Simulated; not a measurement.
# B2Co2Sm, PBE: a self-consistent calculation at fixed positions

Program: an electronic-structure code (development build), plane waves with its own PAW datasets. The cell is disordered. It was generated, and needn't be a real material.

## Input

Lengths are in Å, energies in eV and positions fractional. Keys for the starting density, mixing and convergence are left out.

```yaml
crystal:
  lattice:
    - [4.112723, -0.574656, -0.295062]
    - [-0.605096, 4.072143, -0.082633]
    - [-0.493811, 0.35432, 4.575927]
  atoms:
    - { symbol: B, position: [0.579057, 0.998659, 0.782809] }
    - { symbol: B, position: [0.344427, 0.722656, 0.082395] }
    - { symbol: Co, position: [0.501667, 0.258841, 0.166135] }
    - { symbol: Co, position: [0.390457, 0.469287, 0.674059] }
    - { symbol: Sm, position: [0.946068, 0.864061, 0.420103] }
kpoints:
  mp_grid: { grid: [5, 5, 4], shift: [0.5, 0.0, 0.5] }
magnetization:
  spin_polarized: false
scf:
  occupations: { method: fermi_dirac }
  lower_state_search: "off"
hamiltonian:
  pseudopotentials: { kind: paw }
  xc: pbe
basis:
  ecutwfc: 420
```

## Result

- Free energy: -18802.5003 eV per cell, -3760.5001 eV per atom (its zero depends on the PAW datasets)
- Energy extrapolated to zero smearing: -18802.1526 eV per cell
- Valence electrons: 56
- k-points at the start of the run: 50
- Spin: not polarised

Electrons near each atom are the smooth valence density's integral over a sphere (radii in Å: B 1.15, Co 1.39, Sm 1.40). The spheres may overlap, only waves up to 11 Å⁻¹ are summed, and the values aren't ionic charges.

| Atom | Electrons |
|---|---|
| B 1 | 2.61 |
| B 2 | 2.66 |
| Co 3 | 16.77 |
| Co 4 | 16.71 |
| Sm 5 | 13.82 |

Long-wave Fourier components of the smooth valence density, as its integral over the cell times exp(-iG·r), in electrons:

| h k l | d, Å | Re | Im |
|---|---|---|---|
| 0 0 1 | 4.534 | -7.42 | -4.30 |
| 0 1 0 | 3.952 | -5.97 | -6.77 |
| 1 0 0 | 3.936 | -17.6 | -5.90 |
| 1 -1 0 | 3.269 | 17.8 | -9.66 |
| 1 0 -1 | 3.266 | -18.3 | 2.99 |
| 0 1 1 | 3.010 | -4.57 | -21.6 |
| 0 1 -1 | 2.949 | 5.33 | 1.89 |
| 1 -1 -1 | 2.882 | 5.94 | -9.47 |
| 1 0 1 | 2.745 | -1.89 | -1.52 |
| 1 1 0 | 2.472 | 10.4 | 26.2 |
| 1 -1 1 | 2.469 | -26.4 | 0.51 |
| 0 0 2 | 2.267 | -8.30 | -12.9 |
| 1 1 -1 | 2.264 | -8.49 | -7.04 |
| 1 0 -2 | 2.131 | 19.8 | -15.5 |

This state isn't known to be the ground state.
